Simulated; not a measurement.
# Ba4Br7, PBE: a self-consistent calculation at fixed positions

Program: an electronic-structure code (development build), plane waves with its own PAW datasets. The cell is a crystal's, with a point defect. It was generated, and needn't be a real material.

## Input

Lengths are in Å, energies in eV and positions fractional. Keys for the starting density, mixing and convergence are left out.

```yaml
crystal:
  lattice:
    - [8.31309, 0.210948, 0.245831]
    - [0.12643, 4.911549, -0.103426]
    - [0.294869, -0.206989, 10.265681]
  atoms:
    - { symbol: Ba, position: [0.247987, 0.205601, 0.133948] }
    - { symbol: Ba, position: [0.252148, 0.747391, 0.59535] }
    - { symbol: Ba, position: [0.729548, 0.21825, 0.387311] }
    - { symbol: Ba, position: [0.767336, 0.776365, 0.883106] }
    - { symbol: Br, position: [0.127364, 0.305798, 0.442451] }
    - { symbol: Br, position: [0.358699, 0.742548, 0.932403] }
    - { symbol: Br, position: [0.653181, 0.231598, 0.057568] }
    - { symbol: Br, position: [0.02621, 0.207575, 0.817841] }
    - { symbol: Br, position: [0.463806, 0.725831, 0.333028] }
    - { symbol: Br, position: [0.571182, 0.260789, 0.668138] }
    - { symbol: Br, position: [0.941608, 0.764124, 0.179766] }
kpoints:
  mp_grid: { grid: [2, 4, 2], shift: [0.5, 0.0, 0.0] }
magnetization:
  spin_polarized: false
scf:
  occupations: { method: methfessel_paxton, width: 0.0833 }
  lower_state_search: "off"
hamiltonian:
  pseudopotentials: { kind: paw }
  xc: pbe
basis:
  ecutwfc: 420
```

## Result

- Free energy: -43302.6716 eV per cell, -3936.6065 eV per atom (its zero depends on the PAW datasets)
- Energy extrapolated to zero smearing: -43302.6703 eV per cell
- Valence electrons: 89
- k-points at the start of the run: 8
- Spin: not polarised

Electrons near each atom are the smooth valence density's integral over a sphere (radii in Å: Ba 1.40, Br 1.40). The spheres may overlap, only waves up to 11 Å⁻¹ are summed, and the values aren't ionic charges.

| Atom | Electrons |
|---|---|
| Ba 1 | 7.30 |
| Ba 2 | 7.34 |
| Ba 3 | 7.33 |
| Ba 4 | 7.34 |
| Br 5 | 6.15 |
| Br 6 | 6.11 |
| Br 7 | 6.15 |
| Br 8 | 6.09 |
| Br 9 | 6.11 |
| Br 10 | 6.08 |
| Br 11 | 6.08 |

Long-wave Fourier components of the smooth valence density, as its integral over the cell times exp(-iG·r), in electrons:

| h k l | d, Å | Re | Im |
|---|---|---|---|
| 0 0 1 | 10.245 | 3.43 | -3.23 |
| 1 0 0 | 8.294 | -3.07 | -1.71 |
| 1 0 1 | 6.644 | 1.29 | 5.19 |
| 1 0 -1 | 6.266 | 1.22 | 5.26 |
| 0 0 2 | 5.123 | 2.65 | 4.26 |
| 0 1 0 | 4.903 | 3.21 | -4.24 |
| 0 1 -1 | 4.500 | 7.37 | 4.16 |
| 1 0 2 | 4.480 | -13.1 | -1.72 |
| 0 1 1 | 4.350 | 0.94 | 4.22 |
| 1 1 0 | 4.322 | 6.39 | -0.24 |
| 1 0 -2 | 4.246 | 6.45 | -4.38 |
| 2 0 0 | 4.147 | -9.31 | -4.44 |
| 1 -1 0 | 4.126 | -3.62 | 4.66 |
| 1 1 -1 | 3.993 | -8.52 | -2.82 |

This state isn't known to be the ground state.
